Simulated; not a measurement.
# NPr3In, BLYP with spin-orbit coupling: a self-consistent calculation at fixed positions

Program: an electronic-structure code (development build), plane waves with its own PAW datasets. The cell is a known structure type with other elements put in, at an estimated volume. It was generated, and needn't be a real material.

## Input

Lengths are in Å, energies in eV and positions fractional. Keys for the starting density, mixing and convergence are left out.

```yaml
crystal:
  lattice:
    - [5.045941, 0.0, 0.0]
    - [0.0, 5.045941, 0.0]
    - [0.0, 0.0, 5.045941]
  atoms:
    - { symbol: "N", position: [0.5, 0.5, 0.5] }
    - { symbol: Pr, position: [0.5, 0.5, 0.0], spin: 2, spin_axis: [1.0, 0.0, 0.0] }
    - { symbol: Pr, position: [0.0, 0.5, 0.5], spin: 2, spin_axis: [1.0, 0.0, 0.0] }
    - { symbol: Pr, position: [0.5, 0.0, 0.5], spin: 2, spin_axis: [1.0, 0.0, 0.0] }
    - { symbol: In, position: [0.0, 0.0, 0.0] }
kpoints:
  mp_grid: { grid: [4, 4, 4], shift: [0.0, 0.0, 0.0] }
magnetization:
  noncollinear: true
  spin_orbit: true
scf:
  occupations: { method: gaussian, width: 0.162 }
hamiltonian:
  pseudopotentials: { kind: paw_fr }
  xc: blyp
basis:
  ecutwfc: 420
```

## Result

- Free energy: -26887.7484 eV per cell, -5377.5497 eV per atom (its zero depends on the PAW datasets)
- Energy extrapolated to zero smearing: -26887.6386 eV per cell
- Valence electrons: 57
- k-points at the start of the run: 18
- Spin: spinor wavefunctions
- Total spin moment of the cell: about (6.8, 0.0, 0.0) μB

Electrons near each atom are the smooth valence density's integral over a sphere (radii in Å: N 1.02, Pr 1.40, In 1.40). The spheres may overlap, only waves up to 11 Å⁻¹ are summed, and the values aren't ionic charges. The spin moments are the program's own, under a smooth weight round each atom that overlaps its neighbours', so an atom can show some of a neighbour's spin and they needn't add up to the total.

| Atom | Electrons | Spin moment (x, y, z), μB |
|---|---|---|
| N 1 | 4.83 | -0.04, 0.00, 0.00 |
| Pr 2 | 10.51 | 1.96, 0.00, 0.00 |
| Pr 3 | 10.51 | 1.95, 0.00, 0.00 |
| Pr 4 | 10.51 | 1.96, 0.00, 0.00 |
| In 5 | 11.55 | -0.02, 0.00, 0.00 |

Long-wave Fourier components of the smooth valence density, as its integral over the cell times exp(-iG·r), in electrons:

| h k l | d, Å | Re | Im |
|---|---|---|---|
| 0 0 1 | 5.046 | -3.20 | 0.00 |
| 0 1 0 | 5.046 | -3.20 | 0.00 |
| 1 0 0 | 5.046 | -3.22 | 0.00 |
| 0 1 1 | 3.568 | 5.75 | 0.00 |
| 0 1 -1 | 3.568 | 5.75 | 0.00 |
| 1 0 1 | 3.568 | 5.74 | 0.00 |
| 1 0 -1 | 3.568 | 5.74 | 0.00 |
| 1 1 0 | 3.568 | 5.74 | 0.00 |
| 1 -1 0 | 3.568 | 5.74 | 0.00 |
| 1 1 1 | 2.913 | 20.2 | 0.00 |
| 1 1 -1 | 2.913 | 20.2 | 0.00 |
| 1 -1 1 | 2.913 | 20.2 | 0.00 |
| 1 -1 -1 | 2.913 | 20.2 | 0.00 |
| 0 0 2 | 2.523 | 22.2 | 0.00 |

A later search on this cell and these settings reached a lower state, so the state above isn't the ground state. An open f shell has many self-consistent states, and a run often ends in a higher one.
